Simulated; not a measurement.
# P4Ca2Pb, a composed functional: a self-consistent calculation at fixed positions

Program: an electronic-structure code (development build), plane waves with its own PAW datasets. The system is an isolated atom, molecule or cluster in a periodic box.

## Input

Lengths are in Å, energies in eV and positions fractional. Keys for the starting density, mixing and convergence are left out.

```yaml
crystal:
  lattice:
    - [13.314988, 0.0, 0.0]
    - [0.0, 13.314988, 0.0]
    - [0.0, 0.0, 13.314988]
  atoms:
    - { symbol: P, position: [0.338444786, 0.599859449, 0.556227632] }
    - { symbol: Ca, position: [0.338444786, 0.334207313, 0.412856122] }
    - { symbol: P, position: [0.5, 0.300120138, 0.570291323] }
    - { symbol: Pb, position: [0.5, 0.5, 0.5] }
    - { symbol: P, position: [0.5, 0.454694889, 0.299001] }
    - { symbol: P, position: [0.661555214, 0.599859449, 0.556227632] }
    - { symbol: Ca, position: [0.661555214, 0.334207313, 0.412856122] }
kpoints:
  mp_grid: { grid: [1, 1, 1], shift: [0.0, 0.0, 0.0] }
magnetization:
  spin_polarized: true
scf:
  occupations: { method: fermi_dirac }
hamiltonian:
  pseudopotentials: { kind: paw }
  xc: { exchange: { b88: 0.13, slater: 0.87 }, correlation: lyp }
total_charge: 1
basis:
  ecutwfc: 420
```

## Result

- Free energy: -17928.1005 eV per cell, -2561.1572 eV per atom (its zero depends on the PAW datasets)
- Energy extrapolated to zero smearing: -17928.0272 eV per cell
- Valence electrons: 53
- k-points at the start of the run: 1
- Spin: collinear
- Total spin moment of the cell: about 4.8 μB

Electrons near each atom are the smooth valence density's integral over a sphere (radii in Å: P 1.39, Ca 1.40, Pb 1.40). The spheres may overlap, only waves up to 11 Å⁻¹ are summed, and the values aren't ionic charges. The spin moments are the program's own, from other spheres that don't overlap.

| Atom | Electrons | Spin moment, μB |
|---|---|---|
| P 1 | 3.86 | 0.98 |
| Ca 2 | 8.29 | 0.03 |
| P 3 | 4.00 | 0.39 |
| Pb 4 | 12.11 | -0.02 |
| P 5 | 4.01 | 0.36 |
| P 6 | 3.86 | 0.98 |
| Ca 7 | 8.29 | 0.03 |

Long-wave Fourier components of the smooth valence density, as its integral over the cell times exp(-iG·r), in electrons:

| h k l | d, Å | Re | Im |
|---|---|---|---|
| 0 0 1 | 13.315 | -43.7 | -8.64 |
| 0 1 0 | 13.315 | -36.6 | -16.1 |
| 1 0 0 | 13.315 | -38.1 | 0.00 |
| 0 1 1 | 9.415 | 21.2 | 18.2 |
| 0 1 -1 | 9.415 | 38.9 | 6.56 |
| 1 0 1 | 9.415 | 31.1 | 5.79 |
| 1 0 -1 | 9.415 | 31.1 | -5.79 |
| 1 1 0 | 9.415 | 27.5 | 11.3 |
| 1 -1 0 | 9.415 | 27.5 | -11.3 |
| 1 1 1 | 7.687 | -18.0 | -13.2 |
| 1 1 -1 | 7.687 | -26.8 | -3.90 |
| 1 -1 1 | 7.687 | -26.8 | 3.90 |
| 1 -1 -1 | 7.687 | -18.0 | 13.2 |
| 0 0 2 | 6.657 | 25.0 | 8.54 |

This state isn't known to be the ground state.
